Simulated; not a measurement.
# Ce6N6, a composed functional: a self-consistent calculation at fixed positions

Program: an electronic-structure code (development build), plane waves with its own PAW datasets. The cell is a slab in vacuum. It was generated, and needn't be a real material.

## Input

Lengths are in Å, energies in eV and positions fractional. Keys for the starting density, mixing and convergence are left out.

```yaml
crystal:
  lattice:
    - [3.428908, 0.0, 0.0]
    - [1.636053, -2.982096, 0.0]
    - [0.0, 0.0, 33.66182974]
  atoms:
    - { symbol: Ce, position: [0.095789, 0.082563, 0.25251153] }
    - { symbol: Ce, position: [0.482963, 0.367071, 0.34249414] }
    - { symbol: Ce, position: [0.851553, 0.660739, 0.43177976] }
    - { symbol: Ce, position: [0.221743, 0.949019, 0.52265547] }
    - { symbol: Ce, position: [0.619926, 0.25112, 0.61386057] }
    - { symbol: Ce, position: [0.001218, 0.547217, 0.70259862] }
    - { symbol: "N", position: [0.792503, 0.717386, 0.29833862] }
    - { symbol: "N", position: [0.161532, 0.025941, 0.38625235] }
    - { symbol: "N", position: [0.553515, 0.292906, 0.47717644] }
    - { symbol: "N", position: [0.917824, 0.603805, 0.56770238] }
    - { symbol: "N", position: [0.311073, 0.8994, 0.65791251] }
    - { symbol: "N", position: [0.677868, 0.208482, 0.74748847] }
kpoints:
  mp_grid: { grid: [6, 6, 1], shift: [0.5, 0.5, 0.0] }
magnetization:
  spin_polarized: false
scf:
  occupations: { method: fermi_dirac, width: 0.0612 }
  lower_state_search: standard
hamiltonian:
  pseudopotentials: { kind: paw }
  xc: { exchange: r2scan, correlation: pbe }
efield:
  axis: 3
  dipole_correction: true
  amplitude: -0.225
basis:
  ecutwfc: 500
```

## Result

- Free energy: -41857.3040 eV per cell, -3488.1087 eV per atom (its zero depends on the PAW datasets)
- Energy extrapolated to zero smearing: -41857.1972 eV per cell
- Valence electrons: 102
- k-points at the start of the run: 18
- Spin: not polarised

Electrons near each atom are the smooth valence density's integral over a sphere (radii in Å: Ce 1.40, N 1.02). The spheres may overlap, only waves up to 11 Å⁻¹ are summed, and the values aren't ionic charges.

| Atom | Electrons |
|---|---|
| Ce 1 | 9.46 |
| Ce 2 | 9.48 |
| Ce 3 | 9.46 |
| Ce 4 | 9.45 |
| Ce 5 | 9.47 |
| Ce 6 | 9.42 |
| N 7 | 4.87 |
| N 8 | 4.90 |
| N 9 | 4.88 |
| N 10 | 4.88 |
| N 11 | 4.92 |
| N 12 | 4.50 |

Long-wave Fourier components of the smooth valence density, as its integral over the cell times exp(-iG·r), in electrons:

| h k l | d, Å | Re | Im |
|---|---|---|---|
| 0 0 1 | 33.662 | -59.3 | -3.41 |
| 0 0 2 | 16.831 | -7.74 | -0.63 |
| 0 0 3 | 11.221 | 18.6 | 2.89 |
| 0 0 4 | 8.415 | 6.42 | 1.56 |
| 0 0 5 | 6.732 | -8.95 | -2.59 |
| 0 0 6 | 5.610 | -5.65 | -2.16 |
| 0 0 7 | 4.809 | 4.20 | 2.35 |
| 0 0 8 | 4.208 | 5.54 | 2.47 |
| 0 0 9 | 3.740 | -2.17 | -1.55 |
| 0 0 10 | 3.366 | -4.85 | -5.19 |
| 0 0 11 | 3.060 | 1.17 | 7.02 |
| 1 0 0 | 3.006 | 3.61 | 2.37 |
| 1 0 1 | 2.994 | -2.43 | -2.40 |
| 1 0 -1 | 2.994 | 2.24 | 1.08 |

This state isn't known to be the ground state.
